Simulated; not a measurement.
# OCo, r2SCAN with spin-orbit coupling: a self-consistent calculation at fixed positions

Program: an electronic-structure code (development build), plane waves with its own PAW datasets. The cell matches entry 1541642 of the Crystallography Open Database, at 1.007 times its volume per atom.

## Input

Lengths are in Å, energies in eV and positions fractional. Keys for the starting density, mixing and convergence are left out.

```yaml
crystal:
  lattice:
    - [0.0, 2.124917, 2.124917]
    - [2.124917, 0.0, 2.124917]
    - [2.124917, 2.124917, 0.0]
  atoms:
    - { symbol: O, position: [0.5, 0.5, 0.5] }
    - { symbol: Co, position: [0.0, 0.0, 0.0], spin: 3, spin_axis: [0.51599, 0.62902, -0.58145] }
kpoints:
  mp_grid: { grid: [7, 7, 7], shift: [0.0, 0.0, 0.0] }
magnetization:
  noncollinear: true
  spin_orbit: true
scf:
  occupations: { method: fermi_dirac, width: 0.0596 }
hamiltonian:
  pseudopotentials: { kind: paw_fr }
  xc: r2scan
basis:
  ecutwfc: 500
```

## Result

- Free energy: -5698.1653 eV per cell, -2849.0827 eV per atom (its zero depends on the PAW datasets)
- Energy extrapolated to zero smearing: -5698.1652 eV per cell
- Valence electrons: 23
- k-points at the start of the run: 172
- Spin: spinor wavefunctions
- Total spin moment of the cell: about (1.6, 1.9, -1.7) μB

Electrons near each atom are the smooth valence density's integral over a sphere (radii in Å: O 0.95, Co 1.39). The spheres may overlap, only waves up to 11 Å⁻¹ are summed, and the values aren't ionic charges. The spin moments are the program's own, under a smooth weight round each atom that overlaps its neighbours', so an atom can show some of a neighbour's spin and they needn't add up to the total.

| Atom | Electrons | Spin moment (x, y, z), μB |
|---|---|---|
| O 1 | 5.75 | 0.30, 0.36, -0.34 |
| Co 2 | 16.40 | 1.35, 1.65, -1.52 |

Long-wave Fourier components of the smooth valence density, as its integral over the cell times exp(-iG·r), in electrons:

| h k l | d, Å | Re | Im |
|---|---|---|---|
| 0 0 1 | 2.454 | 7.30 | 0.00 |
| 0 1 0 | 2.454 | 7.33 | 0.00 |
| 1 0 0 | 2.454 | 7.30 | 0.00 |
| 1 1 1 | 2.454 | 7.30 | 0.00 |
| 0 1 1 | 2.125 | 13.4 | 0.00 |
| 1 0 1 | 2.125 | 13.4 | 0.00 |
| 1 1 0 | 2.125 | 13.4 | 0.00 |
| 0 1 -1 | 1.502 | 9.06 | 0.00 |
| 1 0 -1 | 1.502 | 8.90 | 0.00 |
| 1 1 2 | 1.502 | 8.90 | 0.00 |
| 1 2 1 | 1.502 | 9.06 | 0.00 |
| 1 -1 0 | 1.502 | 9.06 | 0.00 |
| 2 1 1 | 1.502 | 8.90 | 0.00 |
| 0 1 2 | 1.281 | 4.46 | 0.00 |

This state isn't known to be the ground state.
